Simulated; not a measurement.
# Ba2F2Zn2Si2, PBEsol with spin-orbit coupling: a self-consistent calculation at fixed positions

Program: an electronic-structure code (development build), plane waves with its own PAW datasets. The cell is a known structure type with other elements put in, at an estimated volume, with no exact symmetry. It was generated, and needn't be a real material.

## Input

Lengths are in Å, energies in eV and positions fractional. Keys for the starting density, mixing and convergence are left out.

```yaml
crystal:
  lattice:
    - [4.08001986, 0.01644614, -0.05143583]
    - [0.01644614, 4.07757507, -0.00501922]
    - [-0.11332837, -0.01105828, 9.23969396]
  atoms:
    - { symbol: Ba, position: [0.746986, 0.72009, 0.348428] }
    - { symbol: Ba, position: [0.291585, 0.252333, 0.634594] }
    - { symbol: F, position: [0.175802, 0.746146, 0.527032] }
    - { symbol: F, position: [0.752031, 0.257447, 0.507397] }
    - { symbol: Zn, position: [0.283338, 0.710171, 0.991739] }
    - { symbol: Zn, position: [0.706544, 0.244057, 0.020269] }
    - { symbol: Si, position: [0.259449, 0.264852, 0.181433] }
    - { symbol: Si, position: [0.722565, 0.724149, 0.835731] }
kpoints:
  mp_grid: { grid: [5, 5, 2], shift: [0.0, 0.0, 0.5] }
magnetization:
  noncollinear: true
  spin_orbit: true
scf:
  occupations: { method: gaussian, width: 0.0431 }
hamiltonian:
  pseudopotentials: { kind: paw_fr }
  xc: pbesol
basis:
  ecutwfc: 420
```

## Result

- Free energy: -21145.1598 eV per cell, -2643.1450 eV per atom (its zero depends on the PAW datasets)
- Energy extrapolated to zero smearing: -21145.1573 eV per cell
- Valence electrons: 66
- k-points at the start of the run: 25
- Spin: spinor wavefunctions, with every site's spin moment under 0.01 μB

Electrons near each atom are the smooth valence density's integral over a sphere (radii in Å: Ba 1.40, F 0.96, Zn 1.40, Si 1.40). The spheres may overlap, only waves up to 11 Å⁻¹ are summed, and the values aren't ionic charges.

| Atom | Electrons |
|---|---|
| Ba 1 | 7.49 |
| Ba 2 | 7.60 |
| F 3 | 6.78 |
| F 4 | 6.78 |
| Zn 5 | 11.39 |
| Zn 6 | 11.37 |
| Si 7 | 3.24 |
| Si 8 | 3.20 |

Long-wave Fourier components of the smooth valence density, as its integral over the cell times exp(-iG·r), in electrons:

| h k l | d, Å | Re | Im |
|---|---|---|---|
| 0 0 1 | 9.238 | 1.71 | -0.13 |
| 0 0 2 | 4.619 | 26.6 | -4.24 |
| 1 0 0 | 4.079 | -3.76 | 0.60 |
| 0 1 0 | 4.077 | -4.10 | -0.47 |
| 1 0 -1 | 3.766 | -13.2 | -0.06 |
| 0 1 -1 | 3.733 | -3.16 | 0.10 |
| 0 1 1 | 3.727 | 0.76 | 0.88 |
| 1 0 1 | 3.698 | 0.00 | -0.77 |
| 1 0 -2 | 3.096 | 5.72 | -0.35 |
| 0 0 3 | 3.079 | 10.2 | 3.06 |
| 0 1 -2 | 3.060 | 8.54 | 0.04 |
| 0 1 2 | 3.053 | -12.1 | -1.70 |
| 1 0 2 | 3.020 | -7.86 | 0.25 |
| 1 1 0 | 2.895 | 18.1 | 5.15 |

This state isn't known to be the ground state.
